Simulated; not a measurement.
# Ga3Mg3La3, a composed functional: a self-consistent calculation at fixed positions

Program: an electronic-structure code (development build), plane waves with its own PAW datasets. The cell is strained, with displaced atoms. It was generated, and needn't be a real material.

## Input

Lengths are in Å, energies in eV and positions fractional. Keys for the starting density, mixing and convergence are left out.

```yaml
crystal:
  lattice:
    - [7.499393, -0.139965, -0.23288]
    - [-3.87091, 6.615522, 0.04866]
    - [-0.140794, -0.047318, 4.654447]
  atoms:
    - { symbol: Ga, position: [0.324635, 0.649436, 0.467189] }
    - { symbol: Ga, position: [0.690169, 0.329885, 0.524623] }
    - { symbol: Ga, position: [0.998778, 0.008164, 0.993347] }
    - { symbol: Mg, position: [0.25054, 0.015336, 0.498795] }
    - { symbol: Mg, position: [0.751114, 0.763781, 0.508105] }
    - { symbol: Mg, position: [0.009679, 0.257029, 0.498699] }
    - { symbol: La, position: [0.582498, 0.00315, 0.018638] }
    - { symbol: La, position: [0.43546, 0.428906, 0.976076] }
    - { symbol: La, position: [0.997075, 0.583787, 0.038154] }
kpoints:
  mp_grid: { grid: [2, 2, 2], shift: [0, 0, 0] }
magnetization:
  spin_polarized: false
scf:
  occupations: { method: fermi_dirac }
hamiltonian:
  pseudopotentials: { kind: paw }
  xc: { exchange: pbesol, correlation: pbesol, exx: { coeff: 0.25 } }
basis:
  ecutwfc: 420
```

## Result

The hybrid ran on the mesh above. Its free energy and density were then corrected to a 3×3×4 mesh, by adding the change that a PBEsol run showed between the two meshes.

- Free energy: -35585.5773 eV per cell, -3953.9530 eV per atom (its zero depends on the PAW datasets)
- Valence electrons: 102
- k-points at the start of the run: 8
- Spin: not polarised

Electrons near each atom are the smooth valence density's integral over a sphere (radii in Å: Ga 1.40, Mg 1.40, La 1.40). The spheres may overlap, only waves up to 11 Å⁻¹ are summed, and the values aren't ionic charges.

| Atom | Electrons |
|---|---|
| Ga 1 | 12.09 |
| Ga 2 | 12.07 |
| Ga 3 | 11.99 |
| Mg 4 | 8.90 |
| Mg 5 | 8.93 |
| Mg 6 | 9.00 |
| La 7 | 8.18 |
| La 8 | 8.17 |
| La 9 | 8.18 |

Long-wave Fourier components of the smooth valence density, as its integral over the cell times exp(-iG·r), in electrons:

| h k l | d, Å | Re | Im |
|---|---|---|---|
| 1 -1 0 | 6.606 | 2.52 | 2.24 |
| 0 1 0 | 6.541 | 1.88 | -1.92 |
| 1 0 0 | 6.393 | 4.43 | 1.02 |
| 0 0 1 | 4.647 | -15.6 | -1.23 |
| 1 -1 -1 | 3.881 | 5.96 | -5.00 |
| 1 0 -1 | 3.878 | 9.44 | 1.61 |
| 1 -2 0 | 3.832 | 18.3 | -8.01 |
| 0 1 -1 | 3.829 | 5.23 | 0.63 |
| 0 1 1 | 3.749 | 12.5 | 1.91 |
| 2 -1 0 | 3.742 | 15.6 | 2.80 |
| 1 -1 1 | 3.726 | 11.3 | 1.69 |
| 1 1 0 | 3.707 | 15.2 | -5.32 |
| 1 0 1 | 3.650 | 3.07 | 0.02 |
| 2 -2 0 | 3.303 | 3.83 | 2.76 |

This state isn't known to be the ground state.
